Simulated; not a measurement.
# S4Na6Au2, r2SCAN: a self-consistent calculation at fixed positions

Program: an electronic-structure code (development build), plane waves with its own PAW datasets. The cell is a crystal's, with a point defect. It was generated, and needn't be a real material.

## Input

Lengths are in Å, energies in eV and positions fractional. Keys for the starting density, mixing and convergence are left out.

```yaml
crystal:
  lattice:
    - [3.857969, 2.202781, 5.552056]
    - [-3.825701, 2.159269, 5.547155]
    - [-0.021548, -4.446611, 5.583089]
  atoms:
    - { symbol: S, position: [0.12803, 0.121625, 0.127061] }
    - { symbol: S, position: [0.382892, 0.340331, 0.336099] }
    - { symbol: S, position: [0.85407, 0.840506, 0.884272] }
    - { symbol: S, position: [0.687331, 0.634344, 0.593913] }
    - { symbol: Na, position: [0.940155, 0.541257, 0.269729] }
    - { symbol: Na, position: [0.292905, 0.985082, 0.484728] }
    - { symbol: Au, position: [0.501995, 0.273368, 0.971417] }
    - { symbol: Na, position: [0.99907, 0.485186, 0.722642] }
    - { symbol: Na, position: [0.751155, 0.010126, 0.483509] }
    - { symbol: Na, position: [0.475794, 0.689417, 0.017372] }
    - { symbol: Au, position: [0.063122, 0.049347, 0.896693] }
    - { symbol: Na, position: [0.47694, 0.499252, 0.535148] }
kpoints:
  mp_grid: { grid: [3, 3, 3], shift: [0.0, 0.0, 0.5] }
magnetization:
  spin_polarized: false
scf:
  occupations: { method: fermi_dirac }
  lower_state_search: "off"
hamiltonian:
  pseudopotentials: { kind: paw }
  xc: r2scan
basis:
  ecutwfc: 500
```

## Result

- Free energy: -38890.0489 eV per cell, -3240.8374 eV per atom (its zero depends on the PAW datasets)
- Energy extrapolated to zero smearing: -38890.0484 eV per cell
- Valence electrons: 116
- k-points at the start of the run: 14
- Spin: not polarised

Electrons near each atom are the smooth valence density's integral over a sphere (radii in Å: S 1.32, Na 1.40, Au 1.40). The spheres may overlap, only waves up to 11 Å⁻¹ are summed, and the values aren't ionic charges.

| Atom | Electrons |
|---|---|
| S 1 | 5.45 |
| S 2 | 5.34 |
| S 3 | 5.23 |
| S 4 | 5.42 |
| Na 5 | 8.36 |
| Na 6 | 8.33 |
| Au 7 | 17.66 |
| Na 8 | 8.43 |
| Na 9 | 8.28 |
| Na 10 | 8.28 |
| Au 11 | 18.00 |
| Na 12 | 8.53 |

Long-wave Fourier components of the smooth valence density, as the integral over the cell of the density times exp(-iG·r), in electrons:

| h k l | d, Å | Re | Im |
|---|---|---|---|
| 1 0 0 | 6.193 | -2.98 | -3.59 |
| 0 0 1 | 6.180 | 12.1 | 10.7 |
| 0 1 0 | 6.136 | 2.89 | -12.4 |
| 1 1 1 | 5.561 | 15.6 | 8.67 |
| 0 1 1 | 5.224 | 8.41 | -7.41 |
| 1 0 1 | 5.199 | -0.03 | 0.36 |
| 1 1 0 | 5.163 | 5.39 | -1.60 |
| 1 0 -1 | 3.849 | 4.38 | -12.6 |
| 1 -1 0 | 3.842 | 23.4 | -13.0 |
| 0 1 -1 | 3.811 | 7.03 | -15.3 |
| 1 1 2 | 3.546 | 16.8 | 11.2 |
| 2 1 1 | 3.531 | 15.8 | -15.7 |
| 1 2 1 | 3.518 | 20.3 | -4.79 |
| 1 -1 -1 | 3.278 | 12.6 | -13.6 |

This state isn't known to be the ground state.
